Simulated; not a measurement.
# O4PbLi2, a composed functional: a self-consistent calculation at fixed positions

Program: an electronic-structure code (development build), plane waves with its own PAW datasets. The cell is a known structure type with other elements put in, at an estimated volume. It was generated, and needn't be a real material.

## Input

Lengths are in Å, energies in eV and positions fractional. Keys for the starting density, mixing and convergence are left out.

```yaml
crystal:
  lattice:
    - [0.0, 3.638059, 0.0]
    - [3.638059, 0.0, 0.0]
    - [1.81903, 1.81903, -5.600613]
  atoms:
    - { symbol: O, position: [0.5, 0.0, 0.0] }
    - { symbol: O, position: [0.0, 0.5, 0.0] }
    - { symbol: Pb, position: [0.0, 0.0, 0.0] }
    - { symbol: Li, position: [0.3554, 0.3554, 0.2892] }
    - { symbol: Li, position: [0.6446, 0.6446, 0.7108] }
    - { symbol: O, position: [0.1619, 0.1619, 0.6762] }
    - { symbol: O, position: [0.8381, 0.8381, 0.3238] }
kpoints:
  mp_grid: { grid: [5, 5, 3], shift: [0.5, 0.5, 0.5] }
magnetization:
  spin_polarized: false
scf:
  occupations: { method: fermi_dirac }
  lower_state_search: "off"
hamiltonian:
  pseudopotentials: { kind: paw }
  xc: { exchange: { slater: 0.39, pbe: 0.61 }, correlation: pbe }
basis:
  ecutwfc: 420
```

## Result

- Free energy: -14382.3953 eV per cell, -2054.6279 eV per atom (its zero depends on the PAW datasets)
- Energy extrapolated to zero smearing: -14382.3525 eV per cell
- Valence electrons: 44
- k-points at the start of the run: 24
- Spin: not polarised

Electrons near each atom are the smooth valence density's integral over a sphere (radii in Å: O 0.95, Pb 1.40, Li 1.40). The spheres may overlap, only waves up to 11 Å⁻¹ are summed, and the values aren't ionic charges.

| Atom | Electrons |
|---|---|
| O 1 | 5.99 |
| O 2 | 5.99 |
| Pb 3 | 14.73 |
| Li 4 | 2.61 |
| Li 5 | 2.61 |
| O 6 | 5.69 |
| O 7 | 5.69 |

Long-wave Fourier components of the smooth valence density, as its integral over the cell times exp(-iG·r), in electrons:

| h k l | d, Å | Re | Im |
|---|---|---|---|
| 0 0 1 | 5.601 | 16.0 | 0.00 |
| 0 1 0 | 3.460 | 11.0 | 0.00 |
| 0 1 1 | 3.460 | 11.0 | 0.00 |
| 1 0 0 | 3.460 | 11.0 | 0.00 |
| 1 0 1 | 3.460 | 11.0 | 0.00 |
| 0 0 2 | 2.800 | 7.14 | 0.00 |
| 0 1 -1 | 2.606 | 1.31 | 0.00 |
| 1 0 -1 | 2.606 | 1.31 | 0.00 |
| 0 1 2 | 2.606 | 1.31 | 0.00 |
| 1 0 2 | 2.606 | 1.31 | 0.00 |
| 1 1 1 | 2.572 | 9.35 | 0.00 |
| 1 -1 0 | 2.572 | 9.35 | 0.00 |
| 1 1 0 | 2.338 | -5.84 | 0.00 |
| 1 1 2 | 2.338 | -5.84 | 0.00 |

This state isn't known to be the ground state.
